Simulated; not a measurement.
# Cs2Ho2Zn2Se6, r2SCAN: a self-consistent calculation at fixed positions

Program: an electronic-structure code (development build), plane waves with its own PAW datasets. The cell is a known structure type with other elements put in, at an estimated volume. It was generated, and needn't be a real material.

## Input

Lengths are in Å, energies in eV and positions fractional. Keys for the starting density, mixing and convergence are left out.

```yaml
crystal:
  lattice:
    - [4.234982, 0.0, 0.0]
    - [2.117491, -8.090895, 0.0]
    - [0.0, 0.0, -11.208509]
  atoms:
    - { symbol: Cs, position: [0.74448, 0.51104, 0.75] }
    - { symbol: Cs, position: [0.25552, 0.48896, 0.25] }
    - { symbol: Ho, position: [0.0, 0.0, 0.0] }
    - { symbol: Ho, position: [0.0, 0.0, 0.5] }
    - { symbol: Zn, position: [0.46034, 0.07932, 0.75] }
    - { symbol: Zn, position: [0.53966, 0.92068, 0.25] }
    - { symbol: Se, position: [0.3776, 0.2448, 0.94405] }
    - { symbol: Se, position: [0.6224, 0.7552, 0.44405] }
    - { symbol: Se, position: [0.6224, 0.7552, 0.05595] }
    - { symbol: Se, position: [0.3776, 0.2448, 0.55595] }
    - { symbol: Se, position: [0.05887, 0.88226, 0.75] }
    - { symbol: Se, position: [0.94113, 0.11774, 0.25] }
kpoints:
  mp_grid: { grid: [5, 3, 2], shift: [0.0, 0.5, 0.0] }
magnetization:
  spin_polarized: false
scf:
  occupations: { method: methfessel_paxton, width: 0.1567 }
hamiltonian:
  pseudopotentials: { kind: paw }
  xc: r2scan
basis:
  ecutwfc: 500
```

## Result

- Free energy: -73565.7664 eV per cell, -6130.4805 eV per atom (its zero depends on the PAW datasets)
- Energy extrapolated to zero smearing: -73565.7252 eV per cell
- Valence electrons: 180
- k-points at the start of the run: 16
- Spin: not polarised

Electrons near each atom are the smooth valence density's integral over a sphere (radii in Å: Cs 1.40, Ho 1.40, Zn 1.40, Se 1.40). The spheres may overlap, only waves up to 11 Å⁻¹ are summed, and the values aren't ionic charges.

| Atom | Electrons |
|---|---|
| Cs 1 | 6.69 |
| Cs 2 | 6.69 |
| Ho 3 | 18.72 |
| Ho 4 | 18.72 |
| Zn 5 | 11.13 |
| Zn 6 | 11.13 |
| Se 7 | 15.05 |
| Se 8 | 15.05 |
| Se 9 | 15.05 |
| Se 10 | 15.05 |
| Se 11 | 15.09 |
| Se 12 | 15.09 |

Long-wave Fourier components of the smooth valence density, as its integral over the cell times exp(-iG·r), in electrons:

| h k l | d, Å | Re | Im |
|---|---|---|---|
| 0 1 0 | 8.091 | 67.8 | 0.00 |
| 0 1 1 | 6.560 | 9.96 | 0.00 |
| 0 1 -1 | 6.560 | -9.96 | 0.00 |
| 0 0 2 | 5.604 | 17.2 | 0.00 |
| 0 1 2 | 4.607 | 8.11 | 0.00 |
| 0 1 -2 | 4.607 | 8.11 | 0.00 |
| 1 0 0 | 4.097 | -0.12 | 0.00 |
| 1 1 0 | 4.097 | -0.12 | 0.00 |
| 0 2 0 | 4.045 | 2.53 | 0.00 |
| 1 0 1 | 3.848 | 16.9 | 0.00 |
| 1 0 -1 | 3.848 | -16.9 | 0.00 |
| 1 1 1 | 3.848 | -16.9 | 0.00 |
| 1 1 -1 | 3.848 | 16.9 | 0.00 |
| 0 2 1 | 3.805 | -6.80 | 0.00 |

This state isn't known to be the ground state.
